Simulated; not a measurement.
# Li3LaRe2, PBE with spin-orbit coupling: a self-consistent calculation at fixed positions

Program: an electronic-structure code (development build), plane waves with its own PAW datasets. The cell is a known structure type with other elements put in, at an estimated volume. It was generated, and needn't be a real material.

## Input

Lengths are in Å, energies in eV and positions fractional. Keys for the starting density, mixing and convergence are left out.

```yaml
crystal:
  lattice:
    - [4.22818, 0.0, 0.0]
    - [-2.11409, 3.661715, 0.0]
    - [0.0, 0.0, 6.784425]
  atoms:
    - { symbol: Li, position: [0.3333, 0.6667, 0.646] }
    - { symbol: Li, position: [0.6667, 0.3333, 0.354] }
    - { symbol: Li, position: [0.0, 0.0, 0.5] }
    - { symbol: La, position: [0.0, 0.0, 0.0] }
    - { symbol: Re, position: [0.3333, 0.6667, 0.25575] }
    - { symbol: Re, position: [0.6667, 0.3333, 0.74425] }
kpoints:
  mp_grid: { grid: [5, 5, 3], shift: [0.0, 0.0, 0.0] }
magnetization:
  noncollinear: true
  spin_orbit: true
scf:
  occupations: { method: fermi_dirac }
hamiltonian:
  pseudopotentials: { kind: paw_fr }
  xc: pbe
basis:
  ecutwfc: 420
```

## Result

- Free energy: -28653.1099 eV per cell, -4775.5183 eV per atom (its zero depends on the PAW datasets)
- Energy extrapolated to zero smearing: -28652.9903 eV per cell
- Valence electrons: 50
- k-points at the start of the run: 24
- Spin: spinor wavefunctions, with every site's spin moment under 0.01 μB

Electrons near each atom are the smooth valence density's integral over a sphere (radii in Å: Li 1.40, La 1.40, Re 1.40). The spheres may overlap, only waves up to 11 Å⁻¹ are summed, and the values aren't ionic charges.

| Atom | Electrons |
|---|---|
| Li 1 | 3.27 |
| Li 2 | 3.27 |
| Li 3 | 2.91 |
| La 4 | 8.44 |
| Re 5 | 13.45 |
| Re 6 | 13.45 |

Long-wave Fourier components of the smooth valence density, as its integral over the cell times exp(-iG·r), in electrons:

| h k l | d, Å | Re | Im |
|---|---|---|---|
| 0 0 1 | 6.784 | 1.96 | 0.00 |
| 0 1 0 | 3.662 | -4.46 | 0.00 |
| 1 0 0 | 3.662 | -4.46 | 0.00 |
| 1 -1 0 | 3.662 | -4.47 | 0.00 |
| 0 0 2 | 3.392 | -12.7 | 0.00 |
| 0 1 1 | 3.222 | 16.6 | 0.00 |
| 0 1 -1 | 3.222 | -8.49 | 0.00 |
| 1 0 1 | 3.222 | -8.49 | 0.00 |
| 1 0 -1 | 3.222 | 16.6 | 0.00 |
| 1 -1 1 | 3.222 | 16.6 | 0.00 |
| 1 -1 -1 | 3.222 | -8.48 | 0.00 |
| 0 1 2 | 2.489 | 13.4 | 0.00 |
| 0 1 -2 | 2.489 | 9.31 | 0.00 |
| 1 0 2 | 2.489 | 9.31 | 0.00 |

This state isn't known to be the ground state.
